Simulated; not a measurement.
# F3AgZn, r2SCAN0: a self-consistent calculation at fixed positions

Program: an electronic-structure code (development build), plane waves with its own PAW datasets. The cell is a crystal's, with a point defect. It was generated, and needn't be a real material.

## Input

Lengths are in Å, energies in eV and positions fractional. Keys for the starting density, mixing and convergence are left out.

```yaml
crystal:
  lattice:
    - [3.773017, -0.062628, -0.063367]
    - [-0.062628, 3.913534, -0.098405]
    - [-0.063367, -0.098405, 3.894209]
  atoms:
    - { symbol: F, position: [0.497615, 0.491511, 0.500725] }
    - { symbol: Ag, position: [0.00322, 0.996052, 0.001548] }
    - { symbol: Zn, position: [0.501885, 0.511495, 0.995666] }
    - { symbol: F, position: [0.002072, 0.502966, 0.498383] }
    - { symbol: F, position: [0.493775, 0.00643, 0.501829] }
kpoints:
  mp_grid: { grid: [4, 3, 3], shift: [0, 0, 0] }
magnetization:
  spin_polarized: false
scf:
  occupations: { method: fermi_dirac, width: 0.0166 }
hamiltonian:
  pseudopotentials: { kind: paw }
  xc: r2scan0
basis:
  ecutwfc: 500
```

## Result

The hybrid ran on the mesh above. Its free energy and density were then corrected to a 5×5×5 mesh, by adding the change that an r2SCAN run showed between the two meshes.

- Free energy: -13347.8796 eV per cell, -2669.5759 eV per atom (its zero depends on the PAW datasets)
- Valence electrons: 52
- k-points at the start of the run: 19
- Spin: not polarised

Electrons near each atom are the smooth valence density's integral over a sphere (radii in Å: F 0.96, Ag 1.40, Zn 1.40). The spheres may overlap, only waves up to 11 Å⁻¹ are summed, and the values aren't ionic charges.

| Atom | Electrons |
|---|---|
| F 1 | 6.78 |
| Ag 2 | 17.84 |
| Zn 3 | 11.24 |
| F 4 | 6.67 |
| F 5 | 6.68 |

Long-wave Fourier components of the smooth valence density, as its integral over the cell times exp(-iG·r), in electrons:

| h k l | d, Å | Re | Im |
|---|---|---|---|
| 0 1 0 | 3.908 | -0.68 | 0.61 |
| 0 0 1 | 3.889 | 5.62 | 0.15 |
| 1 0 0 | 3.770 | -0.83 | -0.58 |
| 0 1 -1 | 2.830 | 9.27 | 1.53 |
| 1 -1 0 | 2.760 | 14.6 | -0.69 |
| 1 0 -1 | 2.754 | 9.09 | 0.67 |
| 0 1 1 | 2.689 | 8.84 | 1.01 |
| 1 1 0 | 2.668 | 14.2 | -0.11 |
| 1 0 1 | 2.662 | 8.80 | -0.27 |
| 1 1 -1 | 2.264 | 21.5 | -1.10 |
| 1 -1 1 | 2.263 | 21.5 | 0.65 |
| 1 -1 -1 | 2.239 | 21.3 | 0.41 |
| 1 1 1 | 2.142 | 20.4 | -0.84 |
| 0 2 0 | 1.954 | 26.1 | -0.56 |

This state isn't known to be the ground state.
